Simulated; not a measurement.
# Pb2Se2O6, r2SCAN: a self-consistent calculation at fixed positions

Program: an electronic-structure code (development build), plane waves with its own PAW datasets. The cell matches entry 9009423 of the Crystallography Open Database, at 0.965 times its volume per atom.

## Input

Lengths are in Å, energies in eV and positions fractional. Keys for the starting density, mixing and convergence are left out.

```yaml
crystal:
  lattice:
    - [4.48931866, 0.0, 0.0]
    - [0.0, 5.4477092, 0.0]
    - [-1.86675705, 0.0, 6.28314911]
  atoms:
    - { symbol: Pb, position: [0.6386, 0.25, 0.3011] }
    - { symbol: Pb, position: [0.3614, 0.75, 0.6989] }
    - { symbol: Se, position: [0.0847, 0.75, 0.1634] }
    - { symbol: Se, position: [0.9153, 0.25, 0.8366] }
    - { symbol: O, position: [0.704, 0.75, 0.124] }
    - { symbol: O, position: [0.296, 0.25, 0.876] }
    - { symbol: O, position: [0.199, 0.512, 0.338] }
    - { symbol: O, position: [0.801, 0.012, 0.662] }
    - { symbol: O, position: [0.801, 0.488, 0.662] }
    - { symbol: O, position: [0.199, 0.988, 0.338] }
kpoints:
  mp_grid: { grid: [4, 4, 3], shift: [0.5, 0.0, 0.5] }
magnetization:
  spin_polarized: false
scf:
  occupations: { method: fermi_dirac }
  lower_state_search: "off"
hamiltonian:
  pseudopotentials: { kind: paw }
  xc: r2scan
basis:
  ecutwfc: 500
```

## Result

- Free energy: -38204.9477 eV per cell, -3820.4948 eV per atom (its zero depends on the PAW datasets)
- Energy extrapolated to zero smearing: -38204.9477 eV per cell
- Valence electrons: 96
- k-points at the start of the run: 18
- Spin: not polarised

Electrons near each atom are the smooth valence density's integral over a sphere (radii in Å: Pb 1.40, Se 1.40, O 0.95). The spheres may overlap, only waves up to 11 Å⁻¹ are summed, and the values aren't ionic charges.

| Atom | Electrons |
|---|---|
| Pb 1 | 11.76 |
| Pb 2 | 11.76 |
| Se 3 | 16.97 |
| Se 4 | 16.97 |
| O 5 | 5.80 |
| O 6 | 5.80 |
| O 7 | 5.77 |
| O 8 | 5.77 |
| O 9 | 5.77 |
| O 10 | 5.77 |

Long-wave Fourier components of the smooth valence density, as its integral over the cell times exp(-iG·r), in electrons:

| h k l | d, Å | Re | Im |
|---|---|---|---|
| 0 0 1 | 6.283 | 3.53 | 0.00 |
| 1 0 0 | 4.303 | 12.8 | 0.00 |
| 1 0 -1 | 4.143 | 16.1 | 0.00 |
| 0 1 1 | 4.116 | 11.7 | 0.00 |
| 0 1 -1 | 4.116 | -11.7 | 0.00 |
| 1 1 0 | 3.377 | 16.5 | 0.00 |
| 1 -1 0 | 3.377 | -16.5 | 0.00 |
| 1 1 -1 | 3.298 | -29.9 | 0.00 |
| 1 -1 -1 | 3.298 | 29.9 | 0.00 |
| 1 0 1 | 3.156 | 1.13 | 0.00 |
| 0 0 2 | 3.142 | -30.6 | 0.00 |
| 1 0 -2 | 2.972 | -10.6 | 0.00 |
| 1 1 1 | 2.731 | 17.3 | 0.00 |
| 1 -1 1 | 2.731 | -17.3 | 0.00 |

This state isn't known to be the ground state.
